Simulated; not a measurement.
# Au5Sr, a composed functional: a self-consistent calculation at fixed positions

Program: an electronic-structure code (development build), plane waves with its own PAW datasets. The cell is a known structure type with other elements put in, at an estimated volume. It was generated, and needn't be a real material.

## Input

Lengths are in Å, energies in eV and positions fractional. Keys for the starting density, mixing and convergence are left out.

```yaml
crystal:
  lattice:
    - [5.67423, 0.0, 0.0]
    - [-2.837115, 4.914028, 0.0]
    - [0.0, 0.0, 4.376739]
  atoms:
    - { symbol: Au, position: [0.3333, 0.6667, 0.0] }
    - { symbol: Au, position: [0.6666, 0.3333, 0.0] }
    - { symbol: Sr, position: [0.0, 0.0, 0.0] }
    - { symbol: Au, position: [0.5, 0.0, 0.5] }
    - { symbol: Au, position: [0.5, 0.5, 0.5] }
    - { symbol: Au, position: [0.0, 0.5, 0.5] }
kpoints:
  mp_grid: { grid: [2, 2, 3], shift: [0, 0, 0] }
magnetization:
  spin_polarized: false
scf:
  occupations: { method: fermi_dirac }
hamiltonian:
  pseudopotentials: { kind: paw }
  xc:
    exchange: pbe
    correlation: pbe
    exx: { coeff: 0.151, omega: 0.135 }
basis:
  ecutwfc: 420
```

## Result

The hybrid ran on the mesh above. Its free energy and density were then corrected to a 4×4×4 mesh, by adding the change that a PBE run showed between the two meshes.

- Free energy: -69303.4367 eV per cell, -11550.5728 eV per atom (its zero depends on the PAW datasets)
- Valence electrons: 105
- k-points at the start of the run: 6
- Spin: not polarised

Electrons near each atom are the smooth valence density's integral over a sphere (radii in Å: Au 1.40, Sr 1.40). The spheres may overlap, only waves up to 11 Å⁻¹ are summed, and the values aren't ionic charges.

| Atom | Electrons |
|---|---|
| Au 1 | 18.00 |
| Au 2 | 18.00 |
| Sr 3 | 7.99 |
| Au 4 | 17.99 |
| Au 5 | 17.98 |
| Au 6 | 17.98 |

Long-wave Fourier components of the smooth valence density, as its integral over the cell times exp(-iG·r), in electrons:

| h k l | d, Å | Re | Im |
|---|---|---|---|
| 0 1 0 | 4.914 | -24.4 | 0.00 |
| 1 0 0 | 4.914 | -24.4 | 0.00 |
| 1 -1 0 | 4.914 | -24.4 | 0.00 |
| 0 0 1 | 4.377 | -8.41 | 0.00 |
| 0 1 1 | 3.268 | 5.06 | 0.00 |
| 0 1 -1 | 3.268 | 5.06 | 0.00 |
| 1 0 1 | 3.268 | 5.05 | 0.00 |
| 1 0 -1 | 3.268 | 5.05 | 0.00 |
| 1 -1 1 | 3.268 | 5.05 | 0.00 |
| 1 -1 -1 | 3.268 | 5.05 | 0.00 |
| 1 1 0 | 2.837 | 15.3 | 0.01 |
| 1 -2 0 | 2.837 | 15.3 | 0.01 |
| 2 -1 0 | 2.837 | 15.3 | 0.01 |
| 0 2 0 | 2.457 | 22.4 | 0.00 |

This state isn't known to be the ground state.
